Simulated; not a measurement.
# CsPbBr3, Hartree-Fock: a self-consistent calculation at fixed positions

Program: an electronic-structure code (development build), plane waves with its own PAW datasets. The cell is a known structure type with other elements put in, then strained and with its atoms displaced. It was generated, and needn't be a real material.

## Input

Lengths are in Å, energies in eV and positions fractional. Keys for the starting density, mixing and convergence are left out.

```yaml
crystal:
  lattice:
    - [5.835407, 0.029971, -0.071708]
    - [0.029971, 5.820432, -0.10896]
    - [-0.071708, -0.10896, 5.786108]
  atoms:
    - { symbol: Cs, position: [0.98352, 0.079394, 0.991826] }
    - { symbol: Pb, position: [0.527692, 0.451524, 0.519541] }
    - { symbol: Br, position: [0.95304, 0.507148, 0.439502] }
    - { symbol: Br, position: [0.559808, 0.965026, 0.452811] }
    - { symbol: Br, position: [0.441267, 0.488952, 0.971521] }
kpoints:
  mp_grid: { grid: [2, 2, 2], shift: [0, 0, 0] }
magnetization:
  spin_polarized: false
scf:
  occupations: { method: fermi_dirac }
hamiltonian:
  pseudopotentials: { kind: paw }
  xc: hf
basis:
  ecutwfc: 420
```

## Result

The hybrid ran on the mesh above. Its free energy and density were then corrected to a 3×3×3 mesh, by adding the change that a PBE run showed between the two meshes.

- Free energy: -25615.8093 eV per cell, -5123.1619 eV per atom (its zero depends on the PAW datasets)
- Valence electrons: 44
- k-points at the start of the run: 8
- Spin: not polarised

Electrons near each atom are the smooth valence density's integral over a sphere (radii in Å: Cs 1.40, Pb 1.40, Br 1.40). The spheres may overlap, only waves up to 11 Å⁻¹ are summed, and the values aren't ionic charges.

| Atom | Electrons |
|---|---|
| Cs 1 | 6.66 |
| Pb 2 | 11.88 |
| Br 3 | 6.22 |
| Br 4 | 6.18 |
| Br 5 | 6.19 |

Long-wave Fourier components of the smooth valence density, as its integral over the cell times exp(-iG·r), in electrons:

| h k l | d, Å | Re | Im |
|---|---|---|---|
| 1 0 0 | 5.834 | -10.0 | 4.25 |
| 0 1 0 | 5.817 | -10.9 | -5.34 |
| 0 0 1 | 5.782 | -9.98 | -1.09 |
| 0 1 -1 | 4.180 | 7.99 | 0.42 |
| 1 0 -1 | 4.158 | 8.94 | -3.50 |
| 1 1 0 | 4.139 | 9.14 | 0.96 |
| 1 -1 0 | 4.100 | 8.74 | 0.72 |
| 1 0 1 | 4.057 | 10.9 | -7.38 |
| 0 1 1 | 4.026 | 9.48 | -2.11 |
| 1 1 -1 | 3.438 | 5.69 | -4.89 |
| 1 -1 1 | 3.359 | 5.12 | 9.72 |
| 1 -1 -1 | 3.330 | 4.49 | 2.28 |
| 1 1 1 | 3.298 | 4.06 | 3.12 |
| 2 0 0 | 2.917 | 15.9 | -0.23 |

This state isn't known to be the ground state.
